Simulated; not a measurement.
# Am2O4, PBE +U: a self-consistent calculation at fixed positions

Program: an electronic-structure code (development build), plane waves with its own PAW datasets. The cell is a known structure type with other elements put in, at an estimated volume. It was generated, and needn't be a real material.

## Input

Lengths are in Å, energies in eV and positions fractional. Keys for the starting density, mixing and convergence are left out.

```yaml
crystal:
  lattice:
    - [2.708703, 2.708703, 0.0]
    - [-2.708703, 2.708703, 0.0]
    - [0.0, 0.0, 5.41740601]
  atoms:
    - { symbol: Am, position: [0.0, 0.0, 0.0], spin: 5.0 }
    - { symbol: Am, position: [0.5, 0.5, 0.5], spin: 5.0 }
    - { symbol: O, position: [0.5, 0.0, 0.25] }
    - { symbol: O, position: [0.0, 0.5, 0.75] }
    - { symbol: O, position: [0.5, 0.0, 0.75] }
    - { symbol: O, position: [0.0, 0.5, 0.25] }
kpoints:
  mp_grid: { grid: [5, 5, 4], shift: [0.0, 0.0, 0.0] }
magnetization:
  spin_polarized: true
scf:
  occupations: { method: fermi_dirac }
hamiltonian:
  pseudopotentials: { kind: paw }
  xc: pbe
  hubbard:
    projectors: all-electron-ortho-atomic
    sites: [{ species: Am, l: f, u_eff: 5.19 }]
basis:
  ecutwfc: 420
```

## Result

- Free energy: -33502.8497 eV per cell, -5583.8083 eV per atom (its zero depends on the PAW datasets)
- Energy extrapolated to zero smearing: -33502.7949 eV per cell
- Valence electrons: 58
- k-points at the start of the run: 18
- Spin: collinear
- Total spin moment of the cell: about 10.0 μB

Electrons near each atom are the smooth valence density's integral over a sphere (radii in Å: Am 1.40, O 0.95). The spheres may overlap, only waves up to 11 Å⁻¹ are summed, and the values aren't ionic charges. The spin moments are the program's own, from other spheres that don't overlap.

| Atom | Electrons | Spin moment, μB |
|---|---|---|
| Am 1 | 14.42 | 5.17 |
| Am 2 | 14.42 | 5.17 |
| O 3 | 5.67 | -0.36 |
| O 4 | 5.67 | -0.36 |
| O 5 | 5.67 | -0.36 |
| O 6 | 5.67 | -0.36 |

Long-wave Fourier components of the smooth valence density, as the integral over the cell of the density times exp(-iG·r), in electrons:

| h k l | d, Å | Re | Im |
|---|---|---|---|
| 0 1 1 | 3.128 | 18.0 | 0.00 |
| 0 1 -1 | 3.128 | 18.0 | 0.00 |
| 1 0 1 | 3.128 | 18.0 | 0.00 |
| 1 0 -1 | 3.128 | 18.0 | 0.00 |
| 0 0 2 | 2.709 | -1.63 | 0.00 |
| 1 1 0 | 2.709 | -1.63 | 0.00 |
| 1 -1 0 | 2.709 | -1.63 | 0.00 |
| 1 1 2 | 1.915 | 19.7 | 0.00 |
| 1 1 -2 | 1.915 | 19.7 | 0.00 |
| 1 -1 2 | 1.915 | 19.7 | 0.00 |
| 1 -1 -2 | 1.915 | 19.7 | 0.00 |
| 0 2 0 | 1.915 | 19.7 | 0.00 |
| 2 0 0 | 1.915 | 19.7 | 0.00 |
| 0 1 3 | 1.633 | 5.49 | 0.00 |

This state isn't known to be the ground state. An open f shell has many self-consistent states, and a run often ends in a higher one.
